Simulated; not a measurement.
# Na2O8V2Ca2, PBEsol: a self-consistent calculation at fixed positions

Program: an electronic-structure code (development build), plane waves with its own PAW datasets. The cell is strained, with displaced atoms. It was generated, and needn't be a real material.

## Input

Lengths are in Å, energies in eV and positions fractional. Keys for the starting density, mixing and convergence are left out.

```yaml
crystal:
  lattice:
    - [2.96686278, 4.7966282, 0.11398069]
    - [2.8304046, -4.7102268, -0.20245363]
    - [0.10755652, -0.24357408, -6.9899463]
  atoms:
    - { symbol: Na, position: [0.50168343, 0.50395508, 0.00297867] }
    - { symbol: Na, position: [0.5125892, 0.50209521, 0.51140593] }
    - { symbol: O, position: [0.24885772, 0.74682954, 0.44297319] }
    - { symbol: O, position: [0.73669439, 0.24890859, 0.93714106] }
    - { symbol: O, position: [0.74981022, 0.25044023, 0.56093101] }
    - { symbol: O, position: [0.24868855, 0.74980047, 0.06427124] }
    - { symbol: O, position: [0.70098086, 0.81355739, 0.75145256] }
    - { symbol: O, position: [0.29390555, 0.18419846, 0.24192225] }
    - { symbol: O, position: [0.81183616, 0.70893572, 0.25220007] }
    - { symbol: O, position: [0.16805002, 0.28125878, 0.74873855] }
    - { symbol: V, position: [0.85019028, 0.15441564, 0.75294007] }
    - { symbol: V, position: [0.15150105, 0.85694009, 0.25202797] }
    - { symbol: Ca, position: [0.17427057, 0.82990466, 0.75478481] }
    - { symbol: Ca, position: [0.8455856, 0.18144766, 0.24900397] }
kpoints:
  mp_grid: { grid: [4, 4, 3], shift: [0.0, 0.5, 0.5] }
magnetization:
  spin_polarized: false
scf:
  occupations: { method: fermi_dirac, width: 0.0158 }
  lower_state_search: "off"
hamiltonian:
  pseudopotentials: { kind: paw }
  xc: pbesol
basis:
  ecutwfc: 420
```

## Result

- Free energy: -16810.4812 eV per cell, -1200.7487 eV per atom (its zero depends on the PAW datasets)
- Energy extrapolated to zero smearing: -16810.4812 eV per cell
- Valence electrons: 112
- k-points at the start of the run: 24
- Spin: not polarised

Electrons near each atom are the smooth valence density's integral over a sphere (radii in Å: Na 1.40, O 0.95, V 1.40, Ca 1.40). The spheres may overlap, only waves up to 11 Å⁻¹ are summed, and the values aren't ionic charges.

| Atom | Electrons |
|---|---|
| Na 1 | 8.46 |
| Na 2 | 8.40 |
| O 3 | 5.80 |
| O 4 | 5.74 |
| O 5 | 5.84 |
| O 6 | 5.73 |
| O 7 | 5.74 |
| O 8 | 5.82 |
| O 9 | 5.71 |
| O 10 | 5.82 |
| V 11 | 16.27 |
| V 12 | 16.00 |
| Ca 13 | 8.44 |
| Ca 14 | 8.43 |

Long-wave Fourier components of the smooth valence density, as its integral over the cell times exp(-iG·r), in electrons:

| h k l | d, Å | Re | Im |
|---|---|---|---|
| 0 0 1 | 6.975 | 0.56 | 0.53 |
| 1 0 0 | 5.013 | 5.81 | 0.46 |
| 0 1 0 | 4.878 | 5.45 | -0.37 |
| 1 -1 0 | 4.743 | -3.90 | -0.43 |
| 0 1 1 | 4.120 | 12.3 | -0.51 |
| 1 0 -1 | 4.088 | 12.2 | 0.24 |
| 1 0 1 | 4.055 | -13.0 | -1.44 |
| 1 -1 -1 | 4.054 | 20.2 | 0.99 |
| 0 1 -1 | 3.885 | -11.3 | -0.12 |
| 1 -1 1 | 3.803 | -19.5 | -0.62 |
| 0 0 2 | 3.488 | -21.9 | -1.01 |
| 0 1 2 | 2.925 | -29.8 | 2.30 |
| 1 -1 -2 | 2.907 | -2.97 | 0.60 |
| 1 1 0 | 2.897 | 40.3 | -3.04 |

This state isn't known to be the ground state.
